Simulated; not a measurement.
# PBO4, RPBE: a self-consistent calculation at fixed positions

Program: an electronic-structure code (development build), plane waves with its own PAW datasets. The cell is a known structure type with other elements put in, at an estimated volume, with no exact symmetry. It was generated, and needn't be a real material.

## Input

Lengths are in Å, energies in eV and positions fractional. Keys for the starting density, mixing and convergence are left out.

```yaml
crystal:
  lattice:
    - [0.00968584, 4.41980468, -0.00071822]
    - [4.39526064, 0.00968584, -0.01951453]
    - [2.21742952, 2.21529499, -3.35014614]
  atoms:
    - { symbol: P, position: [0.99047, 0.990754, 0.999419] }
    - { symbol: B, position: [0.742954, 0.255825, 0.48673] }
    - { symbol: O, position: [0.399202, 0.259633, 0.750249] }
    - { symbol: O, position: [0.725852, 0.13135, 0.265971] }
    - { symbol: O, position: [0.866899, 0.990854, 0.74937] }
    - { symbol: O, position: [0.000938, 0.6105, 0.261994] }
kpoints:
  mp_grid: { grid: [5, 5, 5], shift: [0.5, 0.0, 0.5] }
magnetization:
  spin_polarized: false
scf:
  occupations: { method: fermi_dirac }
  lower_state_search: "off"
hamiltonian:
  pseudopotentials: { kind: paw }
  xc: rpbe
basis:
  ecutwfc: 420
```

## Result

- Free energy: -3196.0754 eV per cell, -532.6792 eV per atom (its zero depends on the PAW datasets)
- Energy extrapolated to zero smearing: -3196.0754 eV per cell
- Valence electrons: 32
- k-points at the start of the run: 63
- Spin: not polarised

Electrons near each atom are the smooth valence density's integral over a sphere (radii in Å: P 1.39, B 1.15, O 0.95). The spheres may overlap, only waves up to 11 Å⁻¹ are summed, and the values aren't ionic charges.

| Atom | Electrons |
|---|---|
| P 1 | 9.21 |
| B 2 | 5.28 |
| O 3 | 5.99 |
| O 4 | 6.03 |
| O 5 | 6.04 |
| O 6 | 6.06 |

Long-wave Fourier components of the smooth valence density, as its integral over the cell times exp(-iG·r), in electrons:

| h k l | d, Å | Re | Im |
|---|---|---|---|
| 0 1 1 | 3.687 | 6.20 | 6.83 |
| 1 0 1 | 3.687 | 6.12 | -6.71 |
| 1 0 0 | 3.686 | 5.58 | 7.21 |
| 0 1 0 | 3.657 | 6.24 | -6.46 |
| 0 0 1 | 3.340 | -0.28 | -0.05 |
| 1 1 1 | 3.123 | -0.53 | 0.56 |
| 1 -1 0 | 3.110 | -0.70 | -0.78 |
| 1 1 2 | 2.289 | 0.59 | -10.7 |
| 1 -1 -1 | 2.283 | 1.86 | -10.7 |
| 1 1 0 | 2.274 | 1.10 | 11.1 |
| 1 -1 1 | 2.269 | 1.71 | 10.7 |
| 2 0 1 | 2.210 | -6.55 | 0.85 |
| 0 2 1 | 2.197 | -6.46 | 0.37 |
| 0 1 2 | 1.993 | -2.06 | 2.85 |

This state isn't known to be the ground state.
